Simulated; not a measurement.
# Mg2Co4, LDA: a self-consistent calculation at fixed positions

Program: an electronic-structure code (development build), plane waves with its own PAW datasets. The cell is a known structure type with other elements put in, at an estimated volume. It was generated, and needn't be a real material.

## Input

Lengths are in Å, energies in eV and positions fractional. Keys for the starting density, mixing and convergence are left out.

```yaml
crystal:
  lattice:
    - [3.970465, 0.0, 0.0]
    - [-1.985232, 3.438525, 0.0]
    - [0.0, 0.0, 6.383096]
  atoms:
    - { symbol: Mg, position: [0.0, 0.0, 0.25] }
    - { symbol: Mg, position: [0.0, 0.0, 0.75] }
    - { symbol: Co, position: [0.3333, 0.6667, 0.45], spin: 3, spin_axis: [0.44721, 0.0, 0.89443] }
    - { symbol: Co, position: [0.6666, 0.3333, 0.95], spin: 3, spin_axis: [0.44721, 0.0, -0.89443] }
    - { symbol: Co, position: [0.3333, 0.6667, 0.05], spin: 3, spin_axis: [0.44721, 0.0, 0.89443] }
    - { symbol: Co, position: [0.6667, 0.3334, 0.55], spin: 3, spin_axis: [0.44721, 0.0, -0.89443] }
kpoints:
  mp_grid: { grid: [5, 5, 3], shift: [0.0, 0.0, 0.5] }
magnetization:
  noncollinear: true
  spin_orbit: false
scf:
  occupations: { method: fermi_dirac }
hamiltonian:
  pseudopotentials: { kind: paw }
  xc: lda
basis:
  ecutwfc: 420
```

## Result

- Free energy: -24052.1726 eV per cell, -4008.6954 eV per atom (its zero depends on the PAW datasets)
- Energy extrapolated to zero smearing: -24052.0648 eV per cell
- Valence electrons: 88
- k-points at the start of the run: 24
- Spin: spinor wavefunctions
- Total spin moment of the cell: about (5.5, 0.0, 0.0) μB

Electrons near each atom are the smooth valence density's integral over a sphere (radii in Å: Mg 1.40, Co 1.39). The spheres may overlap, only waves up to 11 Å⁻¹ are summed, and the values aren't ionic charges. The spin moments are the program's own, under a smooth weight round each atom that overlaps its neighbours', so an atom can show some of a neighbour's spin and they needn't add up to the total.

| Atom | Electrons | Spin moment (x, y, z), μB |
|---|---|---|
| Mg 1 | 9.20 | -0.02, 0.00, 0.00 |
| Mg 2 | 9.20 | -0.02, 0.00, 0.00 |
| Co 3 | 16.65 | 1.40, 0.00, 0.00 |
| Co 4 | 16.65 | 1.40, 0.00, 0.00 |
| Co 5 | 16.65 | 1.40, 0.00, 0.00 |
| Co 6 | 16.65 | 1.40, 0.00, 0.00 |

Long-wave Fourier components of the smooth valence density, as its integral over the cell times exp(-iG·r), in electrons:

| h k l | d, Å | Re | Im |
|---|---|---|---|
| 0 1 0 | 3.438 | -11.8 | 0.00 |
| 1 0 0 | 3.438 | -11.8 | 0.00 |
| 1 -1 0 | 3.438 | -11.8 | -0.01 |
| 0 0 2 | 3.192 | 27.3 | 0.00 |
| 0 1 1 | 3.027 | 13.6 | -0.01 |
| 0 1 -1 | 3.027 | -13.5 | 0.00 |
| 1 0 1 | 3.027 | -13.6 | -0.01 |
| 1 0 -1 | 3.027 | 13.5 | 0.00 |
| 1 -1 1 | 3.027 | 13.5 | 0.00 |
| 1 -1 -1 | 3.027 | -13.5 | 0.00 |
| 0 1 2 | 2.339 | -30.0 | 0.01 |
| 0 1 -2 | 2.339 | -30.0 | 0.00 |
| 1 0 2 | 2.339 | -30.0 | -0.01 |
| 1 0 -2 | 2.339 | -30.0 | 0.00 |

This state isn't known to be the ground state.
